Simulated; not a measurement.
# Cd2Pd4O8, PBE: a self-consistent calculation at fixed positions

Program: an electronic-structure code (development build), plane waves with its own PAW datasets. The cell is a known structure type with other elements put in, then strained and with its atoms displaced. It was generated, and needn't be a real material.

## Input

Lengths are in Å, energies in eV and positions fractional. Keys for the starting density, mixing and convergence are left out.

```yaml
crystal:
  lattice:
    - [0.036282, 4.294061, 4.262234]
    - [4.306348, -0.107931, 4.406447]
    - [4.223386, 4.355312, -0.024969]
  atoms:
    - { symbol: Cd, position: [0.995973, 0.007, 0.986771] }
    - { symbol: Cd, position: [0.237352, 0.243692, 0.263091] }
    - { symbol: Pd, position: [0.625585, 0.636782, 0.634043] }
    - { symbol: Pd, position: [0.126638, 0.619383, 0.632066] }
    - { symbol: Pd, position: [0.629062, 0.632738, 0.111895] }
    - { symbol: Pd, position: [0.609807, 0.123011, 0.646735] }
    - { symbol: O, position: [0.396019, 0.373301, 0.400336] }
    - { symbol: O, position: [0.425972, 0.852834, 0.855186] }
    - { symbol: O, position: [0.391012, 0.379571, 0.831018] }
    - { symbol: O, position: [0.839042, 0.426015, 0.860611] }
    - { symbol: O, position: [0.815771, 0.409258, 0.38267] }
    - { symbol: O, position: [0.859537, 0.859791, 0.849337] }
    - { symbol: O, position: [0.376365, 0.833656, 0.387526] }
    - { symbol: O, position: [0.850711, 0.858342, 0.417719] }
kpoints:
  mp_grid: { grid: [4, 4, 4], shift: [0.5, 0.5, 0.5] }
magnetization:
  spin_polarized: false
scf:
  occupations: { method: fermi_dirac }
  lower_state_search: "off"
hamiltonian:
  pseudopotentials: { kind: paw }
  xc: pbe
basis:
  ecutwfc: 420
```

## Result

- Free energy: -48924.1296 eV per cell, -3494.5807 eV per atom (its zero depends on the PAW datasets)
- Energy extrapolated to zero smearing: -48923.9659 eV per cell
- Valence electrons: 160
- k-points at the start of the run: 32
- Spin: not polarised

Electrons near each atom are the smooth valence density's integral over a sphere (radii in Å: Cd 1.40, Pd 1.40, O 0.95). The spheres may overlap, only waves up to 11 Å⁻¹ are summed, and the values aren't ionic charges.

| Atom | Electrons |
|---|---|
| Cd 1 | 18.97 |
| Cd 2 | 19.02 |
| Pd 3 | 18.12 |
| Pd 4 | 17.85 |
| Pd 5 | 17.94 |
| Pd 6 | 17.96 |
| O 7 | 5.66 |
| O 8 | 5.79 |
| O 9 | 5.71 |
| O 10 | 5.74 |
| O 11 | 5.67 |
| O 12 | 5.75 |
| O 13 | 5.67 |
| O 14 | 5.67 |

Long-wave Fourier components of the smooth valence density, as its integral over the cell times exp(-iG·r), in electrons:

| h k l | d, Å | Re | Im |
|---|---|---|---|
| 0 1 0 | 5.120 | -6.90 | 9.08 |
| 0 0 1 | 4.989 | -6.94 | 13.5 |
| 1 1 1 | 4.956 | -8.14 | -8.78 |
| 1 0 0 | 4.899 | -9.15 | 8.99 |
| 1 0 1 | 4.376 | -1.62 | 1.62 |
| 1 1 0 | 4.343 | -4.27 | -2.20 |
| 0 1 1 | 4.245 | -1.07 | 1.18 |
| 0 1 -1 | 3.144 | 28.7 | 0.26 |
| 1 2 1 | 3.078 | 28.7 | 3.28 |
| 1 -1 0 | 3.062 | 29.1 | -0.24 |
| 1 1 2 | 3.032 | 28.5 | 0.35 |
| 2 1 1 | 3.025 | 28.4 | 7.24 |
| 1 0 -1 | 2.995 | 27.8 | 6.14 |
| 1 -1 1 | 2.672 | 24.1 | -23.1 |

This state isn't known to be the ground state.
